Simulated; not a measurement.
# C4B4Dy2, PBE: a self-consistent calculation at fixed positions

Program: an electronic-structure code (development build), plane waves with its own PAW datasets. The cell is strained, with displaced atoms. It was generated, and needn't be a real material.

## Input

Lengths are in Å, energies in eV and positions fractional. Keys for the starting density, mixing and convergence are left out.

```yaml
crystal:
  lattice:
    - [5.330676, -0.063269, -0.060629]
    - [-0.063269, 5.344171, -0.282518]
    - [-0.0402, -0.187323, 3.788002]
  atoms:
    - { symbol: C, position: [0.16121, 0.66378, 0.490988] }
    - { symbol: C, position: [0.338329, 0.166681, 0.506457] }
    - { symbol: C, position: [0.832519, 0.337796, 0.494281] }
    - { symbol: C, position: [0.66172, 0.839602, 0.491282] }
    - { symbol: B, position: [0.367853, 0.855683, 0.498884] }
    - { symbol: B, position: [0.13386, 0.365743, 0.49648] }
    - { symbol: B, position: [0.636968, 0.12771, 0.498307] }
    - { symbol: B, position: [0.865588, 0.639307, 0.490497] }
    - { symbol: Dy, position: [0.99701, 0.997096, 0.000454] }
    - { symbol: Dy, position: [0.503702, 0.500512, 0.994829] }
kpoints:
  mp_grid: { grid: [4, 4, 5], shift: [0.0, 0.0, 0.5] }
magnetization:
  spin_polarized: false
scf:
  occupations: { method: fermi_dirac }
  lower_state_search: "off"
hamiltonian:
  pseudopotentials: { kind: paw }
  xc: pbe
basis:
  ecutwfc: 420
```

## Result

- Free energy: -22835.0278 eV per cell, -2283.5028 eV per atom (its zero depends on the PAW datasets)
- Energy extrapolated to zero smearing: -22834.2895 eV per cell
- Valence electrons: 68
- k-points at the start of the run: 42
- Spin: not polarised

Electrons near each atom are the smooth valence density's integral over a sphere (radii in Å: C 1.06, B 1.15, Dy 1.40). The spheres may overlap, only waves up to 11 Å⁻¹ are summed, and the values aren't ionic charges.

| Atom | Electrons |
|---|---|
| C 1 | 4.36 |
| C 2 | 4.22 |
| C 3 | 4.28 |
| C 4 | 4.37 |
| B 5 | 3.83 |
| B 6 | 3.75 |
| B 7 | 3.90 |
| B 8 | 3.79 |
| Dy 9 | 17.96 |
| Dy 10 | 17.96 |

Long-wave Fourier components of the smooth valence density, as its integral over the cell times exp(-iG·r), in electrons:

| h k l | d, Å | Re | Im |
|---|---|---|---|
| 1 0 0 | 5.329 | -0.08 | 0.83 |
| 0 1 0 | 5.322 | -0.02 | 0.51 |
| 1 -1 0 | 3.814 | 23.0 | -0.13 |
| 0 0 1 | 3.772 | 10.1 | -0.07 |
| 1 1 0 | 3.719 | 22.8 | 0.38 |
| 0 1 -1 | 3.238 | -0.30 | 0.49 |
| 1 0 -1 | 3.114 | -0.12 | 1.09 |
| 1 0 1 | 3.045 | 0.27 | -0.16 |
| 0 1 1 | 2.939 | 0.28 | -0.11 |
| 1 1 -1 | 2.773 | 28.4 | -0.44 |
| 1 -1 1 | 2.761 | 28.6 | 0.21 |
| 2 0 0 | 2.664 | 18.5 | -0.19 |
| 0 2 0 | 2.661 | 18.4 | 0.42 |
| 1 -1 -1 | 2.610 | 26.7 | -0.86 |

This state isn't known to be the ground state.
